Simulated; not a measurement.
# Fe2O2Cl2, r2SCAN +U: a self-consistent calculation at fixed positions

Program: an electronic-structure code (development build), plane waves with its own PAW datasets. The cell matches entry 9009191 of the Crystallography Open Database, at 0.997 times its volume per atom.

## Input

Lengths are in Å, energies in eV and positions fractional. Keys for the starting density, mixing and convergence are left out.

```yaml
crystal:
  lattice:
    - [3.74563569, 0.0, 0.0]
    - [0.0, 3.29615941, 0.0]
    - [0.0, 0.0, 7.64109682]
  atoms:
    - { symbol: Fe, position: [0.0, 0.5, 0.097] }
    - { symbol: Fe, position: [0.5, 0.0, 0.903] }
    - { symbol: O, position: [0.0, 0.0, 0.917] }
    - { symbol: O, position: [0.5, 0.5, 0.083] }
    - { symbol: Cl, position: [0.0, 0.0, 0.305] }
    - { symbol: Cl, position: [0.5, 0.5, 0.695] }
kpoints:
  mp_grid: { grid: [5, 6, 3], shift: [0.0, 0.0, 0.0] }
magnetization:
  spin_polarized: true
scf:
  occupations: { method: tetrahedron }
hamiltonian:
  pseudopotentials: { kind: paw }
  xc: r2scan
  hubbard:
    projectors: all-electron-ortho-atomic
    sites: [{ species: Fe, l: d, u_eff: 5.83 }]
basis:
  ecutwfc: 500
```

## Result

- Free energy: -12274.0193 eV per cell, -2045.6699 eV per atom (its zero depends on the PAW datasets)
- Valence electrons: 58
- k-points at the start of the run: 24
- Spin: collinear
- Total spin moment of the cell: about 10.0 μB

Electrons near each atom are the smooth valence density's integral over a sphere (radii in Å: Fe 1.40, O 0.95, Cl 1.28). The spheres may overlap, only waves up to 11 Å⁻¹ are summed, and the values aren't ionic charges. The spin moments are the program's own, from other spheres that don't overlap.

| Atom | Electrons | Spin moment, μB |
|---|---|---|
| Fe 1 | 15.92 | 3.92 |
| Fe 2 | 15.92 | 3.92 |
| O 3 | 5.85 | 0.36 |
| O 4 | 5.85 | 0.36 |
| Cl 5 | 6.34 | 0.19 |
| Cl 6 | 6.34 | 0.19 |

Long-wave Fourier components of the smooth valence density, as its integral over the cell times exp(-iG·r), in electrons:

| h k l | d, Å | Re | Im |
|---|---|---|---|
| 0 0 1 | 7.641 | 30.0 | 0.00 |
| 0 0 2 | 3.821 | 6.49 | 0.00 |
| 1 0 1 | 3.363 | 0.00 | -16.2 |
| 1 0 -1 | 3.363 | 0.00 | 16.2 |
| 0 1 1 | 3.027 | 0.00 | 10.5 |
| 0 1 -1 | 3.027 | 0.00 | -10.5 |
| 1 0 2 | 2.675 | 0.00 | -8.74 |
| 1 0 -2 | 2.675 | 0.00 | 8.74 |
| 0 0 3 | 2.547 | -0.57 | 0.00 |
| 0 1 2 | 2.496 | 0.00 | 28.7 |
| 0 1 -2 | 2.496 | 0.00 | -28.7 |
| 1 1 0 | 2.474 | -6.83 | 0.00 |
| 1 -1 0 | 2.474 | -6.83 | 0.00 |
| 1 1 1 | 2.354 | -10.6 | 0.00 |

This state isn't known to be the ground state.
